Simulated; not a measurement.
# Ag5Sc, LDA: a self-consistent calculation at fixed positions

Program: an electronic-structure code (development build), plane waves with its own PAW datasets. The cell is a known structure type with other elements put in, then strained and with its atoms displaced. It was generated, and needn't be a real material.

## Input

Lengths are in Å, energies in eV and positions fractional. Keys for the starting density, mixing and convergence are left out.

```yaml
crystal:
  lattice:
    - [2.713366, 4.662383, 0.049965]
    - [-2.703495, 4.656684, 0.046059]
    - [0.003117, 0.04424, 4.217133]
  atoms:
    - { symbol: Ag, position: [0.334075, 0.338416, 0.016272] }
    - { symbol: Ag, position: [0.661355, 0.683451, 0.022731] }
    - { symbol: Ag, position: [0.522626, 0.508409, 0.526174] }
    - { symbol: Ag, position: [0.478658, 0.985579, 0.412388] }
    - { symbol: Ag, position: [0.021857, 0.48841, 0.521848] }
    - { symbol: Sc, position: [0.05852, 0.961279, 0.982015] }
kpoints:
  mp_grid: { grid: [4, 4, 4], shift: [0.5, 0.5, 0.5] }
magnetization:
  spin_polarized: false
scf:
  occupations: { method: gaussian, width: 0.0178 }
  lower_state_search: "off"
hamiltonian:
  pseudopotentials: { kind: paw }
  xc: lda
basis:
  ecutwfc: 420
```

## Result

- Free energy: -39377.3524 eV per cell, -6562.8921 eV per atom (its zero depends on the PAW datasets)
- Energy extrapolated to zero smearing: -39377.3519 eV per cell
- Valence electrons: 106
- k-points at the start of the run: 32
- Spin: not polarised

Electrons near each atom are the smooth valence density's integral over a sphere (radii in Å: Ag 1.40, Sc 1.40). The spheres may overlap, only waves up to 11 Å⁻¹ are summed, and the values aren't ionic charges.

| Atom | Electrons |
|---|---|
| Ag 1 | 18.47 |
| Ag 2 | 18.64 |
| Ag 3 | 18.42 |
| Ag 4 | 18.74 |
| Ag 5 | 18.37 |
| Sc 6 | 9.32 |

Long-wave Fourier components of the smooth valence density, as its integral over the cell times exp(-iG·r), in electrons:

| h k l | d, Å | Re | Im |
|---|---|---|---|
| 1 0 0 | 4.687 | -24.4 | -5.33 |
| 0 1 0 | 4.679 | -22.6 | 4.17 |
| 1 1 0 | 4.659 | -23.8 | -5.75 |
| 0 0 1 | 4.216 | -5.01 | -6.24 |
| 1 1 1 | 3.159 | 2.68 | 13.5 |
| 1 0 1 | 3.153 | 3.30 | 7.62 |
| 0 1 1 | 3.147 | 9.88 | -6.98 |
| 0 1 -1 | 3.118 | 7.77 | 10.1 |
| 1 0 -1 | 3.117 | 3.85 | -9.84 |
| 1 1 -1 | 3.094 | 5.61 | -5.18 |
| 1 -1 0 | 2.708 | 16.3 | -0.44 |
| 2 1 0 | 2.697 | 16.6 | 6.61 |
| 1 2 0 | 2.692 | 17.8 | -2.81 |
| 2 0 0 | 2.344 | 23.3 | -6.50 |

This state isn't known to be the ground state.
